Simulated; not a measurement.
# Li2O8P2Ni2, LDA +U: a self-consistent calculation at fixed positions

Program: an electronic-structure code (development build), plane waves with its own PAW datasets. The cell is strained, with displaced atoms. It was generated, and needn't be a real material.

## Input

Lengths are in Å, energies in eV and positions fractional. Keys for the starting density, mixing and convergence are left out.

```yaml
crystal:
  lattice:
    - [2.736586, 4.151939, 0.000583]
    - [2.735218, -4.151037, -0.000373]
    - [-0.00024, -0.000721, -6.254603]
  symmetry: { detect: false, time_reversal: true }
  atoms:
    - { symbol: Li, position: [0.665973, 0.31554, 0.757472] }
    - { symbol: Li, position: [0.322344, 0.673718, 0.254845] }
    - { symbol: O, position: [0.249104, 0.751974, 0.950483] }
    - { symbol: O, position: [0.747739, 0.24264, 0.452101] }
    - { symbol: O, position: [0.77177, 0.251789, 0.047118] }
    - { symbol: O, position: [0.239511, 0.765831, 0.543822] }
    - { symbol: P, position: [0.346069, 0.637802, 0.746542] }
    - { symbol: P, position: [0.655924, 0.362149, 0.246133] }
    - { symbol: O, position: [0.693103, 0.759908, 0.751013] }
    - { symbol: O, position: [0.311743, 0.238915, 0.252989] }
    - { symbol: O, position: [0.771906, 0.712291, 0.231995] }
    - { symbol: O, position: [0.248225, 0.304595, 0.744824] }
    - { symbol: Ni, position: [0.008391, 0.993032, 0.996684], spin: 2.0 }
    - { symbol: Ni, position: [0.998494, 0.999218, 0.497984], spin: 2.0 }
kpoints:
  mp_grid: { grid: [4, 4, 3], shift: [0.5, 0.5, 0.5] }
magnetization:
  spin_polarized: true
scf:
  occupations: { method: fermi_dirac }
  lower_state_search: standard
hamiltonian:
  pseudopotentials: { kind: paw }
  xc: lda
  hubbard:
    projectors: all-electron-ortho-atomic
    sites: [{ species: Ni, l: d, u_eff: 5.89 }]
basis:
  ecutwfc: 420
```

## Result

- Free energy: -17847.3620 eV per cell, -1274.8116 eV per atom (its zero depends on the PAW datasets)
- Energy extrapolated to zero smearing: -17847.3620 eV per cell
- Valence electrons: 100
- k-points at the start of the run: 24
- Spin: collinear
- Total spin moment of the cell: about 0.0 μB

Electrons near each atom are the smooth valence density's integral over a sphere (radii in Å: Li 1.40, O 0.95, P 1.39, Ni 1.38). The spheres may overlap, only waves up to 11 Å⁻¹ are summed, and the values aren't ionic charges. The spin moments are the program's own, from other spheres that don't overlap.

| Atom | Electrons | Spin moment, μB |
|---|---|---|
| Li 1 | 3.28 | 0.00 |
| Li 2 | 3.22 | 0.00 |
| O 3 | 5.87 | 0.02 |
| O 4 | 5.84 | -0.02 |
| O 5 | 5.85 | 0.02 |
| O 6 | 5.82 | -0.02 |
| P 7 | 9.23 | 0.00 |
| P 8 | 9.06 | 0.00 |
| O 9 | 5.83 | 0.00 |
| O 10 | 5.84 | 0.00 |
| O 11 | 5.82 | 0.00 |
| O 12 | 5.89 | 0.00 |
| Ni 13 | 17.33 | 1.70 |
| Ni 14 | 17.30 | -1.69 |

Long-wave Fourier components of the smooth valence density, as its integral over the cell times exp(-iG·r), in electrons:

| h k l | d, Å | Re | Im |
|---|---|---|---|
| 0 0 1 | 6.255 | 0.39 | 0.11 |
| 1 0 0 | 4.570 | 23.5 | -0.74 |
| 0 1 0 | 4.568 | 23.7 | 0.84 |
| 1 -1 0 | 4.152 | 24.4 | -1.80 |
| 1 0 -1 | 3.690 | -5.97 | 0.77 |
| 1 0 1 | 3.689 | 6.93 | -0.45 |
| 0 1 1 | 3.689 | -6.78 | 0.93 |
| 0 1 -1 | 3.689 | 5.16 | 1.36 |
| 1 -1 -1 | 3.459 | 7.83 | -1.07 |
| 1 -1 1 | 3.458 | -7.36 | -0.34 |
| 0 0 2 | 3.127 | 17.4 | 0.27 |
| 1 1 0 | 2.736 | 32.1 | 0.85 |
| 1 0 -2 | 2.581 | 29.7 | -0.54 |
| 0 1 2 | 2.581 | 30.4 | 1.71 |

This state isn't known to be the ground state.
